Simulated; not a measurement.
# PbRb2Cl6, a composed functional: a self-consistent calculation at fixed positions

Program: an electronic-structure code (development build), plane waves with its own PAW datasets. The cell is a known structure type with other elements put in, then strained and with its atoms displaced. It was generated, and needn't be a real material.

## Input

Lengths are in Å, energies in eV and positions fractional. Keys for the starting density, mixing and convergence are left out.

```yaml
crystal:
  lattice:
    - [-0.057801, 5.149978, 5.1038]
    - [5.203109, -0.075329, 5.121328]
    - [5.195332, 5.159729, -0.067552]
  atoms:
    - { symbol: Pb, position: [0.990843, 0.019948, 0.012727] }
    - { symbol: Rb, position: [0.25737, 0.299112, 0.246403] }
    - { symbol: Rb, position: [0.727882, 0.809088, 0.747912] }
    - { symbol: Cl, position: [0.750032, 0.278291, 0.239383] }
    - { symbol: Cl, position: [0.183121, 0.763966, 0.28188] }
    - { symbol: Cl, position: [0.178615, 0.785652, 0.762682] }
    - { symbol: Cl, position: [0.790036, 0.253598, 0.705229] }
    - { symbol: Cl, position: [0.225505, 0.237321, 0.76665] }
    - { symbol: Cl, position: [0.73639, 0.786651, 0.261913] }
kpoints:
  mp_grid: { grid: [3, 3, 3], shift: [0.5, 0.0, 0.5] }
magnetization:
  spin_polarized: false
scf:
  occupations: { method: fermi_dirac }
  lower_state_search: "off"
hamiltonian:
  pseudopotentials: { kind: paw }
  xc: { exchange: rpw86, correlation: pbe }
basis:
  ecutwfc: 420
```

## Result

- Free energy: -25179.4305 eV per cell, -2797.7145 eV per atom (its zero depends on the PAW datasets)
- Energy extrapolated to zero smearing: -25179.4303 eV per cell
- Valence electrons: 74
- k-points at the start of the run: 14
- Spin: not polarised

Electrons near each atom are the smooth valence density's integral over a sphere (radii in Å: Pb 1.40, Rb 1.40, Cl 1.28). The spheres may overlap, only waves up to 11 Å⁻¹ are summed, and the values aren't ionic charges.

| Atom | Electrons |
|---|---|
| Pb 1 | 12.08 |
| Rb 2 | 7.42 |
| Rb 3 | 7.43 |
| Cl 4 | 6.19 |
| Cl 5 | 6.23 |
| Cl 6 | 6.20 |
| Cl 7 | 6.18 |
| Cl 8 | 6.26 |
| Cl 9 | 6.19 |

Long-wave Fourier components of the smooth valence density, as the integral over the cell of the density times exp(-iG·r), in electrons:

| h k l | d, Å | Re | Im |
|---|---|---|---|
| 0 1 0 | 6.030 | 14.3 | -1.77 |
| 0 0 1 | 6.019 | 9.64 | -1.00 |
| 1 0 0 | 6.002 | 17.0 | 1.67 |
| 1 1 1 | 5.914 | 13.3 | -1.79 |
| 0 1 1 | 5.228 | 8.90 | 2.31 |
| 1 0 1 | 5.192 | 8.63 | 0.26 |
| 1 1 0 | 5.146 | 8.92 | 3.14 |
| 1 -1 0 | 3.707 | 10.7 | 2.48 |
| 0 1 -1 | 3.685 | 9.62 | -5.03 |
| 1 0 -1 | 3.685 | 9.47 | -2.00 |
| 1 1 2 | 3.660 | 9.41 | -6.90 |
| 1 2 1 | 3.649 | 8.63 | -5.58 |
| 2 1 1 | 3.625 | 9.95 | -3.00 |
| 1 -1 -1 | 3.160 | 9.87 | 1.59 |

This state isn't known to be the ground state.
